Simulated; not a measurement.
# Pr2Ge3Zn6, PBE: a self-consistent calculation at fixed positions

Program: an electronic-structure code (development build), plane waves with its own PAW datasets. The cell matches entry 1533554 of the Crystallography Open Database, at 0.996 times its volume per atom.

## Input

Lengths are in Å, energies in eV and positions fractional. Keys for the starting density, mixing and convergence are left out.

```yaml
crystal:
  lattice:
    - [7.642856, 0.0, 0.0]
    - [-3.821428, 6.618909, 0.0]
    - [0.0, 0.0, 4.092272]
  atoms:
    - { symbol: Pr, position: [0.3333, 0.6667, 0.0] }
    - { symbol: Pr, position: [0.6667, 0.3333, 0.0] }
    - { symbol: Ge, position: [0.381, 0.0, 0.5] }
    - { symbol: Ge, position: [0.619, 0.619, 0.5] }
    - { symbol: Ge, position: [0.0, 0.381, 0.5] }
    - { symbol: Zn, position: [0.7096, 0.0, 0.5] }
    - { symbol: Zn, position: [0.2904, 0.2904, 0.5] }
    - { symbol: Zn, position: [0.0, 0.7096, 0.5] }
    - { symbol: Zn, position: [0.1888, 0.0, 0.0] }
    - { symbol: Zn, position: [0.8112, 0.8112, 0.0] }
    - { symbol: Zn, position: [0.0, 0.1888, 0.0] }
kpoints:
  mp_grid: { grid: [3, 3, 5], shift: [0.0, 0.0, 0.0] }
magnetization:
  spin_polarized: false
scf:
  occupations: { method: fermi_dirac }
  lower_state_search: "off"
hamiltonian:
  pseudopotentials: { kind: paw }
  xc: pbe
basis:
  ecutwfc: 420
```

## Result

- Free energy: -46671.7255 eV per cell, -4242.8841 eV per atom (its zero depends on the PAW datasets)
- Energy extrapolated to zero smearing: -46671.2435 eV per cell
- Valence electrons: 140
- k-points at the start of the run: 12
- Spin: not polarised

Electrons near each atom are the smooth valence density's integral over a sphere (radii in Å: Pr 1.40, Ge 1.40, Zn 1.40). The spheres may overlap, only waves up to 11 Å⁻¹ are summed, and the values aren't ionic charges.

| Atom | Electrons |
|---|---|
| Pr 1 | 10.44 |
| Pr 2 | 10.44 |
| Ge 3 | 13.16 |
| Ge 4 | 13.16 |
| Ge 5 | 13.16 |
| Zn 6 | 11.28 |
| Zn 7 | 11.28 |
| Zn 8 | 11.28 |
| Zn 9 | 11.46 |
| Zn 10 | 11.46 |
| Zn 11 | 11.46 |

Long-wave Fourier components of the smooth valence density, as its integral over the cell times exp(-iG·r), in electrons:

| h k l | d, Å | Re | Im |
|---|---|---|---|
| 0 1 0 | 6.619 | 8.11 | 0.00 |
| 1 0 0 | 6.619 | 8.11 | 0.00 |
| 1 -1 0 | 6.619 | 8.10 | 0.00 |
| 0 0 1 | 4.092 | -17.8 | 0.00 |
| 1 1 0 | 3.821 | -13.0 | -13.9 |
| 1 -2 0 | 3.821 | -13.0 | -13.9 |
| 2 -1 0 | 3.821 | -13.0 | 13.9 |
| 0 1 1 | 3.481 | 9.63 | 0.00 |
| 0 1 -1 | 3.481 | 9.63 | 0.00 |
| 1 0 1 | 3.481 | 9.63 | 0.00 |
| 1 0 -1 | 3.481 | 9.63 | 0.00 |
| 1 -1 1 | 3.481 | 9.62 | 0.00 |
| 1 -1 -1 | 3.481 | 9.62 | 0.00 |
| 0 2 0 | 3.309 | -5.07 | 0.00 |

This state isn't known to be the ground state.
